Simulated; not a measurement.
# BCH2, a composed functional: a self-consistent calculation at fixed positions

Program: an electronic-structure code (development build), plane waves with its own PAW datasets. The system is an isolated atom, molecule or cluster in a periodic box.

## Input

Lengths are in Å, energies in eV and positions fractional. Keys for the starting density, mixing and convergence are left out.

```yaml
crystal:
  lattice:
    - [11.522259, 0.0, 0.0]
    - [0.0, 12.249492, 0.0]
    - [0.0, 0.0, 10.442082]
  atoms:
    - { symbol: B, position: [0.509224806, 0.451516269, 0.502790871] }
    - { symbol: C, position: [0.420424924, 0.527722274, 0.477521916], spin: 1.0 }
    - { symbol: H, position: [0.579575076, 0.389478701, 0.52322086] }
    - { symbol: H, position: [0.441451037, 0.610521299, 0.47677914] }
kpoints:
  mp_grid: { grid: [1, 1, 1], shift: [0.0, 0.0, 0.0] }
magnetization:
  spin_polarized: true
scf:
  occupations: { method: fermi_dirac, width: 0.0405 }
hamiltonian:
  pseudopotentials: { kind: paw }
  xc: { exchange: { rpbe: 0.3, slater: 0.7 }, correlation: lyp }
basis:
  ecutwfc: 420
```

## Result

- Free energy: -416.2292 eV per cell, -104.0573 eV per atom (its zero depends on the PAW datasets)
- Energy extrapolated to zero smearing: -416.2253 eV per cell
- Valence electrons: 9
- k-points at the start of the run: 1
- Spin: collinear
- Total spin moment of the cell: about 1.0 μB

Electrons near each atom are the smooth valence density's integral over a sphere (radii in Å: B 1.15, C 1.06, H 0.66). The spheres may overlap, only waves up to 11 Å⁻¹ are summed, and the values aren't ionic charges. The spin moments are the program's own, from other spheres that don't overlap.

| Atom | Electrons | Spin moment, μB |
|---|---|---|
| B 1 | 3.24 | 0.04 |
| C 2 | 4.00 | 0.11 |
| H 3 | 0.80 | 0.00 |
| H 4 | 0.89 | 0.00 |

Long-wave Fourier components of the smooth valence density, as its integral over the cell times exp(-iG·r), in electrons:

| h k l | d, Å | Re | Im |
|---|---|---|---|
| 0 1 0 | 12.249 | -8.05 | -0.16 |
| 1 0 0 | 11.522 | -7.87 | -1.70 |
| 0 0 1 | 10.442 | -8.47 | -0.52 |
| 1 1 0 | 8.393 | 7.87 | 1.84 |
| 1 -1 0 | 8.393 | 6.22 | 1.45 |
| 0 1 1 | 7.947 | 7.84 | 0.65 |
| 0 1 -1 | 7.947 | 7.31 | -0.35 |
| 1 0 1 | 7.737 | 7.03 | 2.02 |
| 1 0 -1 | 7.737 | 7.81 | 1.16 |
| 1 1 1 | 6.542 | -7.30 | -2.16 |
| 1 1 -1 | 6.542 | -7.55 | -1.27 |
| 1 -1 1 | 6.542 | -5.27 | -1.74 |
| 1 -1 -1 | 6.542 | -6.44 | -0.98 |
| 0 2 0 | 6.125 | 5.71 | 0.15 |

This state isn't known to be the ground state.
